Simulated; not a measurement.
# I2Se4Al2, r2SCAN: a self-consistent calculation at fixed positions

Program: an electronic-structure code (development build), plane waves with its own PAW datasets. The cell is a known structure type with other elements put in, at an estimated volume. It was generated, and needn't be a real material.

## Input

Lengths are in Å, energies in eV and positions fractional. Keys for the starting density, mixing and convergence are left out.

```yaml
crystal:
  lattice:
    - [0.0, 0.0, 6.71892]
    - [4.318699, -4.318699, 3.35946]
    - [4.318699, 4.318699, -3.35946]
  atoms:
    - { symbol: I, position: [0.25, 0.0, 0.0] }
    - { symbol: I, position: [0.75, 0.0, 0.0] }
    - { symbol: Se, position: [0.6667, 0.5, 0.8334] }
    - { symbol: Se, position: [0.1667, 0.1666, 0.5] }
    - { symbol: Se, position: [0.3333, 0.5, 0.1666] }
    - { symbol: Se, position: [0.8333, 0.8334, 0.5] }
    - { symbol: Al, position: [0.75, 0.5, 0.5] }
    - { symbol: Al, position: [0.25, 0.5, 0.5] }
kpoints:
  mp_grid: { grid: [4, 3, 3], shift: [0.5, 0.0, 0.0] }
magnetization:
  spin_polarized: false
scf:
  occupations: { method: fermi_dirac, width: 0.013 }
  lower_state_search: "off"
hamiltonian:
  pseudopotentials: { kind: paw }
  xc: r2scan
basis:
  ecutwfc: 500
```

## Result

- Free energy: -38050.6120 eV per cell, -4756.3265 eV per atom (its zero depends on the PAW datasets)
- Energy extrapolated to zero smearing: -38050.6091 eV per cell
- Valence electrons: 104
- k-points at the start of the run: 12
- Spin: not polarised

Electrons near each atom are the smooth valence density's integral over a sphere (radii in Å: I 1.40, Se 1.40, Al 1.40). The spheres may overlap, only waves up to 11 Å⁻¹ are summed, and the values aren't ionic charges.

| Atom | Electrons |
|---|---|
| I 1 | 14.90 |
| I 2 | 14.90 |
| Se 3 | 14.81 |
| Se 4 | 14.81 |
| Se 5 | 14.81 |
| Se 6 | 14.81 |
| Al 7 | 1.76 |
| Al 8 | 1.76 |

Long-wave Fourier components of the smooth valence density, as its integral over the cell times exp(-iG·r), in electrons:

| h k l | d, Å | Re | Im |
|---|---|---|---|
| 0 0 1 | 6.108 | 11.2 | 0.00 |
| 0 1 0 | 6.108 | 11.2 | 0.00 |
| 0 1 1 | 4.319 | 1.95 | 0.00 |
| 0 1 -1 | 4.319 | 1.95 | 0.00 |
| 2 1 -1 | 3.360 | 23.2 | 0.00 |
| 1 0 1 | 3.349 | -34.9 | 0.00 |
| 1 0 -2 | 3.349 | 34.9 | 0.00 |
| 1 1 1 | 3.349 | 34.9 | 0.00 |
| 1 1 -2 | 3.349 | -34.9 | 0.00 |
| 1 2 0 | 3.349 | -34.9 | 0.00 |
| 1 2 -1 | 3.349 | 34.9 | 0.00 |
| 1 -1 0 | 3.349 | 34.9 | 0.00 |
| 1 -1 -1 | 3.349 | -34.9 | 0.00 |
| 0 0 2 | 3.054 | 32.1 | 0.00 |

This state isn't known to be the ground state.
